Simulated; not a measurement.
# Ga8P7, PBE: a self-consistent calculation at fixed positions

Program: an electronic-structure code (development build), plane waves with its own PAW datasets. The cell is a crystal's, with a point defect. It was generated, and needn't be a real material.

## Input

Lengths are in Å, energies in eV and positions fractional. Keys for the starting density, mixing and convergence are left out.

```yaml
crystal:
  lattice:
    - [0.0, 5.41765622, 5.41765622]
    - [5.41765622, 0.0, 5.41765622]
    - [5.41765622, 5.41765622, 0.0]
  atoms:
    - { symbol: Ga, position: [0.0, 0.0, 0.0] }
    - { symbol: Ga, position: [0.0, 0.0, 0.5] }
    - { symbol: Ga, position: [0.0, 0.5, 0.0] }
    - { symbol: Ga, position: [0.002376104, 0.499207965, 0.499207965] }
    - { symbol: Ga, position: [0.5, 0.0, 0.0] }
    - { symbol: Ga, position: [0.499207965, 0.002376104, 0.499207965] }
    - { symbol: Ga, position: [0.499207965, 0.499207965, 0.002376104] }
    - { symbol: Ga, position: [0.499207965, 0.499207965, 0.499207965] }
    - { symbol: P, position: [0.125, 0.125, 0.125] }
    - { symbol: P, position: [0.125, 0.125, 0.625] }
    - { symbol: P, position: [0.125, 0.625, 0.125] }
    - { symbol: P, position: [0.125, 0.625, 0.625] }
    - { symbol: P, position: [0.625, 0.125, 0.125] }
    - { symbol: P, position: [0.625, 0.125, 0.625] }
    - { symbol: P, position: [0.625, 0.625, 0.125] }
kpoints:
  mp_grid: { grid: [3, 3, 3], shift: [0.0, 0.0, 0.0] }
magnetization:
  spin_polarized: true
  initial_magnetization: 1.0
scf:
  occupations: { method: fermi_dirac, width: 0.0126 }
hamiltonian:
  pseudopotentials: { kind: paw }
  xc: pbe
basis:
  ecutwfc: 420
total_charge: 2
```

## Result

- Free energy: -35571.0935 eV per cell, -2371.4062 eV per atom (its zero depends on the PAW datasets)
- Energy extrapolated to zero smearing: -35571.0896 eV per cell
- Valence electrons: 137
- k-points at the start of the run: 4
- Spin: collinear
- Total spin moment of the cell: about -0.8 μB

Electrons near each atom are the smooth valence density's integral over a sphere (radii in Å: Ga 1.40, P 1.39). The spheres may overlap, only waves up to 11 Å⁻¹ are summed, and the values aren't ionic charges. The spin moments are the program's own, from other spheres that don't overlap.

| Atom | Electrons | Spin moment, μB |
|---|---|---|
| Ga 1 | 12.27 | -0.01 |
| Ga 2 | 12.27 | -0.01 |
| Ga 3 | 12.27 | -0.01 |
| Ga 4 | 12.04 | -0.02 |
| Ga 5 | 12.27 | -0.01 |
| Ga 6 | 12.04 | -0.02 |
| Ga 7 | 12.04 | -0.02 |
| Ga 8 | 12.04 | -0.02 |
| P 9 | 4.60 | -0.06 |
| P 10 | 4.60 | -0.03 |
| P 11 | 4.60 | -0.03 |
| P 12 | 4.60 | -0.03 |
| P 13 | 4.60 | -0.03 |
| P 14 | 4.60 | -0.03 |
| P 15 | 4.60 | -0.03 |

Long-wave Fourier components of the smooth valence density, as its integral over the cell times exp(-iG·r), in electrons:

| h k l | d, Å | Re | Im |
|---|---|---|---|
| 0 0 1 | 6.256 | 2.93 | -3.22 |
| 0 1 0 | 6.256 | 2.93 | -3.22 |
| 1 0 0 | 6.256 | 2.93 | -3.22 |
| 1 1 1 | 6.256 | -2.93 | -3.22 |
| 0 1 1 | 5.418 | 0.00 | 4.21 |
| 1 0 1 | 5.418 | 0.00 | 4.21 |
| 1 1 0 | 5.418 | 0.00 | 4.21 |
| 1 2 1 | 3.831 | 2.77 | 0.00 |
| 2 1 1 | 3.831 | 2.77 | 0.00 |
| 0 1 -1 | 3.831 | -2.77 | 0.00 |
| 1 0 -1 | 3.831 | -2.77 | 0.00 |
| 1 1 2 | 3.831 | 2.77 | 0.00 |
| 1 -1 0 | 3.831 | -2.77 | 0.00 |
| 0 1 2 | 3.267 | -1.46 | -1.62 |

This state isn't known to be the ground state.
